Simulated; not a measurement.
# Ti3Pd, a composed functional: a self-consistent calculation at fixed positions

Program: an electronic-structure code (development build), plane waves with its own PAW datasets. The cell is a known structure type with other elements put in, then strained and with its atoms displaced. It was generated, and needn't be a real material.

## Input

Lengths are in Å, energies in eV and positions fractional. Keys for the starting density, mixing and convergence are left out.

```yaml
crystal:
  lattice:
    - [3.952229, -0.003944, -0.028286]
    - [-0.003944, 3.926704, -0.010226]
    - [-0.028286, -0.010226, 3.897007]
  atoms:
    - { symbol: Ti, position: [0.957545, 0.480555, 0.463942], spin: 1.0 }
    - { symbol: Ti, position: [0.511617, 0.98261, 0.510879], spin: 1.0 }
    - { symbol: Ti, position: [0.510406, 0.464463, 0.972154], spin: 1.0 }
    - { symbol: Pd, position: [0.058193, 0.007934, 0.114257], spin: 1.0 }
kpoints:
  mp_grid: { grid: [5, 5, 5], shift: [0, 0, 0] }
magnetization:
  spin_polarized: true
scf:
  occupations: { method: fermi_dirac }
hamiltonian:
  pseudopotentials: { kind: paw }
  xc:
    exchange: pbe
    correlation: pbe
    exx: { coeff: 0.3, omega: 0.204 }
basis:
  ecutwfc: 420
```

## Result

- Free energy: -14472.0529 eV per cell, -3618.0132 eV per atom (its zero depends on the PAW datasets)
- Energy extrapolated to zero smearing: -14472.0181 eV per cell
- Valence electrons: 54
- k-points at the start of the run: 63
- Spin: collinear
- Total spin moment of the cell: about 3.0 μB

Electrons near each atom are the smooth valence density's integral over a sphere (radii in Å: Ti 1.40, Pd 1.40). The spheres may overlap, only waves up to 11 Å⁻¹ are summed, and the values aren't ionic charges. The spin moments are the program's own, from other spheres that don't overlap.

| Atom | Electrons | Spin moment, μB |
|---|---|---|
| Ti 1 | 11.29 | 0.49 |
| Ti 2 | 11.24 | 0.66 |
| Ti 3 | 11.11 | 0.81 |
| Pd 4 | 17.85 | 0.06 |

Long-wave Fourier components of the smooth valence density, as its integral over the cell times exp(-iG·r), in electrons:

| h k l | d, Å | Re | Im |
|---|---|---|---|
| 1 0 0 | 3.952 | 3.92 | -1.43 |
| 0 1 0 | 3.927 | 5.32 | -2.76 |
| 0 0 1 | 3.897 | 1.78 | -8.97 |
| 1 0 -1 | 2.795 | 3.68 | 5.10 |
| 1 -1 0 | 2.788 | 3.51 | -5.13 |
| 1 1 0 | 2.783 | 3.66 | -6.22 |
| 0 1 -1 | 2.773 | 1.83 | 4.56 |
| 0 1 1 | 2.759 | 1.18 | -8.15 |
| 1 0 1 | 2.755 | -0.83 | -14.5 |
| 1 1 -1 | 2.280 | 24.9 | 4.00 |
| 1 -1 -1 | 2.275 | 24.0 | -0.14 |
| 1 -1 1 | 2.261 | 20.4 | -7.42 |
| 1 1 1 | 2.250 | 18.7 | -3.05 |
| 2 0 0 | 1.976 | 18.8 | -3.72 |

This state isn't known to be the ground state.
